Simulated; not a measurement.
# Rh6Pa2, r2SCAN: a self-consistent calculation at fixed positions

Program: an electronic-structure code (development build), plane waves with its own PAW datasets. The cell is disordered. It was generated, and needn't be a real material.

## Input

Lengths are in Å, energies in eV and positions fractional. Keys for the starting density, mixing and convergence are left out.

```yaml
crystal:
  lattice:
    - [6.141583, 0.300349, 0.306439]
    - [-0.165296, 4.592443, 0.150787]
    - [0.74378, 0.233637, 5.153609]
  atoms:
    - { symbol: Rh, position: [0.337462, 0.073329, 0.991418] }
    - { symbol: Rh, position: [0.762089, 0.312949, 0.262386] }
    - { symbol: Rh, position: [0.397032, 0.536359, 0.289142] }
    - { symbol: Rh, position: [0.244439, 0.598727, 0.75269] }
    - { symbol: Rh, position: [0.040487, 0.694384, 0.184918] }
    - { symbol: Rh, position: [0.436498, 0.020942, 0.445776] }
    - { symbol: Pa, position: [0.985128, 0.032082, 0.609934] }
    - { symbol: Pa, position: [0.668495, 0.515632, 0.789431] }
kpoints:
  mp_grid: { grid: [3, 4, 4], shift: [0.5, 0.0, 0.0] }
magnetization:
  spin_polarized: false
scf:
  occupations: { method: fermi_dirac }
  lower_state_search: "off"
hamiltonian:
  pseudopotentials: { kind: paw }
  xc: r2scan
basis:
  ecutwfc: 500
```

## Result

- Free energy: -65806.4542 eV per cell, -8225.8068 eV per atom (its zero depends on the PAW datasets)
- Energy extrapolated to zero smearing: -65806.2834 eV per cell
- Valence electrons: 128
- k-points at the start of the run: 26
- Spin: not polarised

Electrons near each atom are the smooth valence density's integral over a sphere (radii in Å: Rh 1.40, Pa 1.40). The spheres may overlap, only waves up to 11 Å⁻¹ are summed, and the values aren't ionic charges.

| Atom | Electrons |
|---|---|
| Rh 1 | 16.35 |
| Rh 2 | 16.67 |
| Rh 3 | 16.73 |
| Rh 4 | 16.71 |
| Rh 5 | 16.55 |
| Rh 6 | 16.64 |
| Pa 7 | 9.94 |
| Pa 8 | 9.91 |

Long-wave Fourier components of the smooth valence density, as its integral over the cell times exp(-iG·r), in electrons:

| h k l | d, Å | Re | Im |
|---|---|---|---|
| 1 0 0 | 6.040 | -12.5 | -22.1 |
| 0 0 1 | 5.101 | -2.50 | -16.9 |
| 0 1 0 | 4.586 | -8.78 | 2.62 |
| 1 0 1 | 4.331 | 13.4 | -3.24 |
| 1 1 0 | 3.653 | 14.4 | 5.66 |
| 1 -1 0 | 3.651 | -20.4 | -16.7 |
| 1 0 -1 | 3.572 | -2.19 | -8.08 |
| 0 1 1 | 3.537 | -10.2 | 6.55 |
| 0 1 -1 | 3.296 | 0.30 | -2.60 |
| 1 1 1 | 3.248 | -1.89 | -4.31 |
| 1 -1 1 | 3.058 | -8.89 | -1.67 |
| 2 0 0 | 3.020 | -4.22 | 20.1 |
| 1 -1 -1 | 2.887 | 11.8 | -22.3 |
| 2 0 1 | 2.851 | 0.63 | -17.0 |

This state isn't known to be the ground state.
